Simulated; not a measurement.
# ErBr4, PBE: a self-consistent calculation at fixed positions

Program: an electronic-structure code (development build), plane waves with its own PAW datasets. The system is an isolated atom, molecule or cluster in a periodic box.

## Input

Lengths are in Å, energies in eV and positions fractional. Keys for the starting density, mixing and convergence are left out.

```yaml
crystal:
  lattice:
    - [14.573636, 0.0, 0.0]
    - [0.0, 13.887053, 0.0]
    - [0.0, 0.0, 14.136382]
  atoms:
    - { symbol: Er, position: [0.481632945, 0.554089179, 0.447155501], spin: 3 }
    - { symbol: Br, position: [0.660442313, 0.638243427, 0.405607348] }
    - { symbol: Br, position: [0.451176501, 0.580790164, 0.649939422] }
    - { symbol: Br, position: [0.492402688, 0.356345602, 0.412522895] }
    - { symbol: Br, position: [0.339557687, 0.643654398, 0.350060578] }
kpoints:
  mp_grid: { grid: [1, 1, 1], shift: [0.0, 0.0, 0.0] }
magnetization:
  spin_polarized: true
scf:
  occupations: { method: gaussian, width: 0.1617 }
hamiltonian:
  pseudopotentials: { kind: paw }
  xc: pbe
basis:
  ecutwfc: 420
```

## Result

- Free energy: -23224.5942 eV per cell, -4644.9188 eV per atom (its zero depends on the PAW datasets)
- Energy extrapolated to zero smearing: -23224.5305 eV per cell
- Valence electrons: 50
- k-points at the start of the run: 1
- Spin: collinear
- Total spin moment of the cell: about 4.0 μB

Electrons near each atom are the smooth valence density's integral over a sphere (radii in Å: Er 1.40, Br 1.40). The spheres may overlap, only waves up to 11 Å⁻¹ are summed, and the values aren't ionic charges. The spin moments are the program's own, from other spheres that don't overlap.

| Atom | Electrons | Spin moment, μB |
|---|---|---|
| Er 1 | 19.67 | 2.73 |
| Br 2 | 5.92 | 0.27 |
| Br 3 | 5.91 | 0.28 |
| Br 4 | 5.96 | 0.20 |
| Br 5 | 5.97 | 0.17 |

Long-wave Fourier components of the smooth valence density, as its integral over the cell times exp(-iG·r), in electrons:

| h k l | d, Å | Re | Im |
|---|---|---|---|
| 1 0 0 | 14.574 | -41.5 | -4.83 |
| 0 0 1 | 14.136 | -39.4 | -14.2 |
| 0 1 0 | 13.887 | -38.6 | 15.5 |
| 1 0 1 | 10.147 | 32.8 | 12.2 |
| 1 0 -1 | 10.147 | 34.3 | -7.47 |
| 1 1 0 | 10.054 | 34.8 | -6.09 |
| 1 -1 0 | 10.054 | 31.5 | 14.1 |
| 0 1 1 | 9.907 | 34.9 | -1.67 |
| 0 1 -1 | 9.907 | 27.1 | -20.5 |
| 1 1 1 | 8.193 | -27.9 | -2.14 |
| 1 1 -1 | 8.193 | -26.8 | 12.5 |
| 1 -1 1 | 8.193 | -26.0 | -16.1 |
| 1 -1 -1 | 8.193 | -28.0 | -3.42 |
| 2 0 0 | 7.287 | 24.9 | 8.60 |

This state isn't known to be the ground state.
